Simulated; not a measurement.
# Tl2Ba3Cl2C5, PBE: a self-consistent calculation at fixed positions

Program: an electronic-structure code (development build), plane waves with its own PAW datasets. The cell is a known structure type with other elements put in, then strained and with its atoms displaced. It was generated, and needn't be a real material.

## Input

Lengths are in Å, energies in eV and positions fractional. Keys for the starting density, mixing and convergence are left out.

```yaml
crystal:
  lattice:
    - [-0.026123, 4.33792, 0.023577]
    - [4.346981, -0.026123, 0.081207]
    - [1.923644, 2.087152, -12.314508]
  atoms:
    - { symbol: Tl, position: [0.560613, 0.539197, 0.85426] }
    - { symbol: Tl, position: [0.407703, 0.463765, 0.172793] }
    - { symbol: Ba, position: [0.011819, 0.004151, 0.001036] }
    - { symbol: Ba, position: [0.211678, 0.178051, 0.651936] }
    - { symbol: Ba, position: [0.799957, 0.833417, 0.328861] }
    - { symbol: Cl, position: [0.739623, 0.660837, 0.577006] }
    - { symbol: Cl, position: [0.303655, 0.280244, 0.434965] }
    - { symbol: C, position: [0.467181, 0.444791, 0.016692] }
    - { symbol: C, position: [0.603326, 0.085776, 0.814233] }
    - { symbol: C, position: [0.09883, 0.621863, 0.81331] }
    - { symbol: C, position: [0.416897, 0.952026, 0.178386] }
    - { symbol: C, position: [0.90377, 0.409403, 0.193523] }
kpoints:
  mp_grid: { grid: [4, 4, 2], shift: [0.0, 0.5, 0.5] }
magnetization:
  spin_polarized: false
scf:
  occupations: { method: fermi_dirac }
  lower_state_search: "off"
hamiltonian:
  pseudopotentials: { kind: paw }
  xc: pbe
basis:
  ecutwfc: 420
```

## Result

- Free energy: -44136.5004 eV per cell, -3678.0417 eV per atom (its zero depends on the PAW datasets)
- Energy extrapolated to zero smearing: -44136.3524 eV per cell
- Valence electrons: 90
- k-points at the start of the run: 16
- Spin: not polarised

Electrons near each atom are the smooth valence density's integral over a sphere (radii in Å: Tl 1.40, Ba 1.40, Cl 1.28, C 1.06). The spheres may overlap, only waves up to 11 Å⁻¹ are summed, and the values aren't ionic charges.

| Atom | Electrons |
|---|---|
| Tl 1 | 11.82 |
| Tl 2 | 11.95 |
| Ba 3 | 7.44 |
| Ba 4 | 7.45 |
| Ba 5 | 7.45 |
| Cl 6 | 6.26 |
| Cl 7 | 6.30 |
| C 8 | 3.73 |
| C 9 | 3.43 |
| C 10 | 3.40 |
| C 11 | 3.50 |
| C 12 | 3.50 |

Long-wave Fourier components of the smooth valence density, as its integral over the cell times exp(-iG·r), in electrons:

| h k l | d, Å | Re | Im |
|---|---|---|---|
| 0 0 1 | 12.360 | 10.7 | -1.72 |
| 0 0 2 | 6.180 | -6.97 | -0.71 |
| 0 1 0 | 4.307 | -12.7 | -2.14 |
| 1 0 0 | 4.280 | -12.6 | -2.18 |
| 1 0 1 | 4.264 | -8.23 | -0.35 |
| 0 1 1 | 4.251 | -6.28 | 0.55 |
| 0 0 3 | 4.120 | -11.8 | 5.58 |
| 0 1 -1 | 3.905 | -4.77 | 0.58 |
| 1 0 -1 | 3.856 | -3.76 | -1.24 |
| 1 0 2 | 3.820 | -3.20 | -2.41 |
| 0 1 2 | 3.784 | -0.87 | -1.50 |
| 0 1 -2 | 3.327 | 8.82 | -2.18 |
| 1 0 -2 | 3.279 | 11.6 | 0.63 |
| 1 0 3 | 3.242 | 9.00 | 0.59 |

This state isn't known to be the ground state.
